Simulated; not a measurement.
# Os2Si2La, a composed functional: a self-consistent calculation at fixed positions

Program: an electronic-structure code (development build), plane waves with its own PAW datasets. The cell is strained, with displaced atoms. It was generated, and needn't be a real material.

## Input

Lengths are in Å, energies in eV and positions fractional. Keys for the starting density, mixing and convergence are left out.

```yaml
crystal:
  lattice:
    - [0.008023, 4.251317, 0.008807]
    - [4.23614, 0.008023, -0.025668]
    - [2.152829, 2.11912, -5.056054]
  atoms:
    - { symbol: Os, position: [0.738358, 0.220919, 0.480775], spin: 2.0 }
    - { symbol: Os, position: [0.310874, 0.710891, 0.444824], spin: 2.0 }
    - { symbol: Si, position: [0.372518, 0.374813, 0.266298], spin: 0.0 }
    - { symbol: Si, position: [0.571536, 0.655125, 0.727908], spin: 0.0 }
    - { symbol: La, position: [0.014649, 0.985042, 0.008568], spin: 0.0 }
kpoints:
  mp_grid: { grid: [3, 3, 2], shift: [0, 0, 0] }
magnetization:
  spin_polarized: true
scf:
  occupations: { method: fermi_dirac }
hamiltonian:
  pseudopotentials: { kind: paw }
  xc:
    exchange: pbe
    correlation: pbe
    exx: { coeff: 0.385, omega: 0.102 }
basis:
  ecutwfc: 420
```

## Result

The hybrid ran on the mesh above. Its free energy and density were then corrected to a 5×5×4 mesh, by adding the change that a PBE run showed between the two meshes.

- Free energy: -30305.1901 eV per cell, -6061.0380 eV per atom (its zero depends on the PAW datasets)
- Valence electrons: 51
- k-points at the start of the run: 10
- Spin: collinear, with every site's spin moment under 0.01 μB

Electrons near each atom are the smooth valence density's integral over a sphere (radii in Å: Os 1.40, Si 1.40, La 1.40). The spheres may overlap, only waves up to 11 Å⁻¹ are summed, and the values aren't ionic charges.

| Atom | Electrons |
|---|---|
| Os 1 | 15.18 |
| Os 2 | 15.36 |
| Si 3 | 4.61 |
| Si 4 | 3.94 |
| La 5 | 8.19 |

Long-wave Fourier components of the smooth valence density, as its integral over the cell times exp(-iG·r), in electrons:

| h k l | d, Å | Re | Im |
|---|---|---|---|
| 0 0 1 | 5.047 | -18.5 | -6.46 |
| 1 0 0 | 3.924 | -2.43 | -0.31 |
| 0 1 1 | 3.923 | 6.21 | 1.87 |
| 1 0 1 | 3.912 | 6.55 | -0.97 |
| 0 1 0 | 3.889 | 2.69 | 0.64 |
| 1 1 1 | 3.006 | -11.4 | -5.37 |
| 1 -1 0 | 2.995 | -10.5 | 6.37 |
| 0 1 2 | 2.651 | 1.11 | -2.71 |
| 1 0 -1 | 2.644 | 8.96 | -2.04 |
| 1 0 2 | 2.633 | 4.20 | -0.35 |
| 0 1 -1 | 2.619 | 2.87 | 0.28 |
| 1 1 2 | 2.589 | 15.6 | 7.41 |
| 1 -1 -1 | 2.589 | 14.7 | -8.47 |
| 1 1 0 | 2.576 | 17.9 | 0.98 |

This state isn't known to be the ground state.
